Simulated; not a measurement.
# Tl3Pd3Gd3, PBE: a self-consistent calculation at fixed positions

Program: an electronic-structure code (development build), plane waves with its own PAW datasets. The cell matches entry 1523616 of the Crystallography Open Database, at 1.002 times its volume per atom.

## Input

Lengths are in Å, energies in eV and positions fractional. Keys for the starting density, mixing and convergence are left out.

```yaml
crystal:
  lattice:
    - [7.77126369, 0.0, 0.0]
    - [-3.88563184, 6.73010849, 0.0]
    - [0.0, 0.0, 3.80958033]
  atoms:
    - { symbol: Tl, position: [0.245, 0.0, 0.0] }
    - { symbol: Tl, position: [0.755, 0.755, 0.0] }
    - { symbol: Tl, position: [0.0, 0.245, 0.0] }
    - { symbol: Pd, position: [0.0, 0.0, 0.5], spin: 1.0 }
    - { symbol: Pd, position: [0.3333, 0.6667, 0.0], spin: -1.0 }
    - { symbol: Pd, position: [0.6667, 0.3333, 0.0], spin: 1.0 }
    - { symbol: Gd, position: [0.585, 0.0, 0.5], spin: -7.0 }
    - { symbol: Gd, position: [0.415, 0.415, 0.5], spin: 7.0 }
    - { symbol: Gd, position: [0.0, 0.585, 0.5], spin: -7.0 }
kpoints:
  mp_grid: { grid: [3, 3, 5], shift: [0.0, 0.0, 0.0] }
magnetization:
  spin_polarized: true
scf:
  occupations: { method: fermi_dirac }
hamiltonian:
  pseudopotentials: { kind: paw }
  xc: pbe
basis:
  ecutwfc: 420
```

## Result

- Free energy: -83253.1801 eV per cell, -9250.3533 eV per atom (its zero depends on the PAW datasets)
- Energy extrapolated to zero smearing: -83253.0601 eV per cell
- Valence electrons: 147
- k-points at the start of the run: 15
- Spin: collinear
- Total spin moment of the cell: about -7.2 μB

Electrons near each atom are the smooth valence density's integral over a sphere (radii in Å: Tl 1.40, Pd 1.40, Gd 1.40). The spheres may overlap, only waves up to 11 Å⁻¹ are summed, and the values aren't ionic charges. The spin moments are the program's own, from other spheres that don't overlap.

| Atom | Electrons | Spin moment, μB |
|---|---|---|
| Tl 1 | 11.48 | 0.00 |
| Tl 2 | 11.47 | -0.01 |
| Tl 3 | 11.48 | 0.00 |
| Pd 4 | 17.52 | -0.01 |
| Pd 5 | 17.33 | 0.00 |
| Pd 6 | 17.33 | 0.00 |
| Gd 7 | 15.71 | -6.96 |
| Gd 8 | 15.71 | 6.95 |
| Gd 9 | 15.71 | -6.96 |

Long-wave Fourier components of the smooth valence density, as its integral over the cell times exp(-iG·r), in electrons:

| h k l | d, Å | Re | Im |
|---|---|---|---|
| 1 0 0 | 6.730 | 0.63 | 0.00 |
| 1 -1 0 | 6.730 | 0.61 | 0.00 |
| 0 1 0 | 6.730 | 0.63 | 0.00 |
| 2 -1 0 | 3.886 | 17.6 | -6.83 |
| 1 1 0 | 3.886 | 17.6 | 6.83 |
| 1 -2 0 | 3.886 | 17.6 | 6.83 |
| 0 0 1 | 3.810 | 2.30 | 0.00 |
| 2 0 0 | 3.365 | 14.6 | 0.00 |
| 2 -2 0 | 3.365 | 14.6 | 0.00 |
| 0 2 0 | 3.365 | 14.6 | 0.00 |
| 1 0 1 | 3.315 | -8.93 | 0.00 |
| 1 0 -1 | 3.315 | -8.93 | 0.00 |
| 1 -1 1 | 3.315 | -8.95 | 0.00 |
| 1 -1 -1 | 3.315 | -8.95 | 0.00 |

This state isn't known to be the ground state.
